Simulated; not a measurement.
# Ca2Ni2Ga4, PBE: a self-consistent calculation at fixed positions

Program: an electronic-structure code (development build), plane waves with its own PAW datasets. The cell is strained, with displaced atoms. It was generated, and needn't be a real material.

## Input

Lengths are in Å, energies in eV and positions fractional. Keys for the starting density, mixing and convergence are left out.

```yaml
crystal:
  lattice:
    - [4.010824, -0.068421, 0.116965]
    - [2.092788, -5.396878, 0.038662]
    - [-0.200597, -0.026618, -7.172964]
  atoms:
    - { symbol: Ca, position: [0.448142, 0.09221, 0.243567] }
    - { symbol: Ca, position: [0.547847, 0.883919, 0.734893] }
    - { symbol: Ni, position: [0.297839, 0.459913, 0.760384] }
    - { symbol: Ni, position: [0.787075, 0.517657, 0.236622] }
    - { symbol: Ga, position: [0.122201, 0.670127, 0.444043] }
    - { symbol: Ga, position: [0.864822, 0.297569, 0.969077] }
    - { symbol: Ga, position: [0.845401, 0.303015, 0.570406] }
    - { symbol: Ga, position: [0.163351, 0.678363, 0.0908] }
kpoints:
  mp_grid: { grid: [5, 4, 3], shift: [0.5, 0.5, 0.0] }
magnetization:
  spin_polarized: false
scf:
  occupations: { method: fermi_dirac }
  lower_state_search: "off"
hamiltonian:
  pseudopotentials: { kind: paw }
  xc: pbe
basis:
  ecutwfc: 420
```

## Result

- Free energy: -30448.3490 eV per cell, -3806.0436 eV per atom (its zero depends on the PAW datasets)
- Energy extrapolated to zero smearing: -30448.2620 eV per cell
- Valence electrons: 108
- k-points at the start of the run: 30
- Spin: not polarised

Electrons near each atom are the smooth valence density's integral over a sphere (radii in Å: Ca 1.40, Ni 1.38, Ga 1.40). The spheres may overlap, only waves up to 11 Å⁻¹ are summed, and the values aren't ionic charges.

| Atom | Electrons |
|---|---|
| Ca 1 | 8.51 |
| Ca 2 | 8.45 |
| Ni 3 | 17.59 |
| Ni 4 | 17.84 |
| Ga 5 | 12.09 |
| Ga 6 | 12.08 |
| Ga 7 | 11.95 |
| Ga 8 | 12.09 |

Long-wave Fourier components of the smooth valence density, as its integral over the cell times exp(-iG·r), in electrons:

| h k l | d, Å | Re | Im |
|---|---|---|---|
| 0 0 1 | 7.164 | 1.84 | -3.19 |
| 0 1 0 | 5.360 | -37.1 | -2.74 |
| 0 1 1 | 4.310 | 10.0 | -0.46 |
| 0 1 -1 | 4.274 | -13.1 | -4.19 |
| 1 1 0 | 3.793 | 2.83 | 1.27 |
| 1 0 0 | 3.710 | 11.5 | 0.36 |
| 0 0 2 | 3.582 | -14.7 | -8.88 |
| 1 1 -1 | 3.425 | 13.1 | -8.67 |
| 1 0 -1 | 3.373 | -13.0 | 8.44 |
| 1 1 1 | 3.284 | -9.54 | 2.73 |
| 1 0 1 | 3.222 | 11.5 | -9.67 |
| 0 1 2 | 2.990 | 8.45 | -1.22 |
| 0 1 -2 | 2.966 | 8.28 | -4.14 |
| 1 2 0 | 2.712 | -30.4 | -7.56 |

This state isn't known to be the ground state.
